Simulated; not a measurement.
# Au2La2Mg4, r2SCAN: a self-consistent calculation at fixed positions

Program: an electronic-structure code (development build), plane waves with its own PAW datasets. The cell is strained, with displaced atoms. It was generated, and needn't be a real material.

## Input

Lengths are in Å, energies in eV and positions fractional. Keys for the starting density, mixing and convergence are left out.

```yaml
crystal:
  lattice:
    - [4.543203, 0.103198, 0.122592]
    - [2.150406, -5.223749, -0.010778]
    - [-0.219609, -0.109938, -8.498007]
  atoms:
    - { symbol: Au, position: [0.796997, 0.434893, 0.739453] }
    - { symbol: Au, position: [0.242821, 0.565358, 0.23556] }
    - { symbol: La, position: [0.063984, 0.902592, 0.729143] }
    - { symbol: La, position: [0.981947, 0.105599, 0.22736] }
    - { symbol: Mg, position: [0.377472, 0.312549, 0.967524] }
    - { symbol: Mg, position: [0.643818, 0.691442, 0.471438] }
    - { symbol: Mg, position: [0.623699, 0.72512, 0.056525] }
    - { symbol: Mg, position: [0.340882, 0.277379, 0.577387] }
kpoints:
  mp_grid: { grid: [4, 4, 2], shift: [0.5, 0.0, 0.5] }
magnetization:
  spin_polarized: false
scf:
  occupations: { method: fermi_dirac }
  lower_state_search: "off"
hamiltonian:
  pseudopotentials: { kind: paw }
  xc: r2scan
basis:
  ecutwfc: 500
```

## Result

- Free energy: -46565.3831 eV per cell, -5820.6729 eV per atom (its zero depends on the PAW datasets)
- Energy extrapolated to zero smearing: -46565.3036 eV per cell
- Valence electrons: 100
- k-points at the start of the run: 16
- Spin: not polarised

Electrons near each atom are the smooth valence density's integral over a sphere (radii in Å: Au 1.40, La 1.40, Mg 1.40). The spheres may overlap, only waves up to 11 Å⁻¹ are summed, and the values aren't ionic charges.

| Atom | Electrons |
|---|---|
| Au 1 | 17.97 |
| Au 2 | 17.94 |
| La 3 | 8.21 |
| La 4 | 8.18 |
| Mg 5 | 8.95 |
| Mg 6 | 8.94 |
| Mg 7 | 8.93 |
| Mg 8 | 8.95 |

Long-wave Fourier components of the smooth valence density, as its integral over the cell times exp(-iG·r), in electrons:

| h k l | d, Å | Re | Im |
|---|---|---|---|
| 0 0 1 | 8.487 | 1.00 | 1.41 |
| 0 1 0 | 5.270 | -26.7 | -0.19 |
| 0 1 1 | 4.528 | 13.5 | -0.51 |
| 0 1 -1 | 4.428 | -14.3 | -0.23 |
| 0 0 2 | 4.244 | -15.5 | -14.0 |
| 1 0 0 | 4.235 | -4.19 | -2.81 |
| 1 1 0 | 4.100 | 0.20 | -3.32 |
| 1 0 -1 | 3.881 | 15.2 | -4.99 |
| 1 1 -1 | 3.747 | -13.2 | 8.31 |
| 1 0 1 | 3.704 | -19.3 | 0.53 |
| 1 1 1 | 3.639 | 17.3 | 0.97 |
| 0 1 2 | 3.346 | 8.47 | 3.21 |
| 0 1 -2 | 3.266 | 10.0 | 0.38 |
| 1 0 -2 | 3.089 | -24.0 | 2.35 |

This state isn't known to be the ground state.
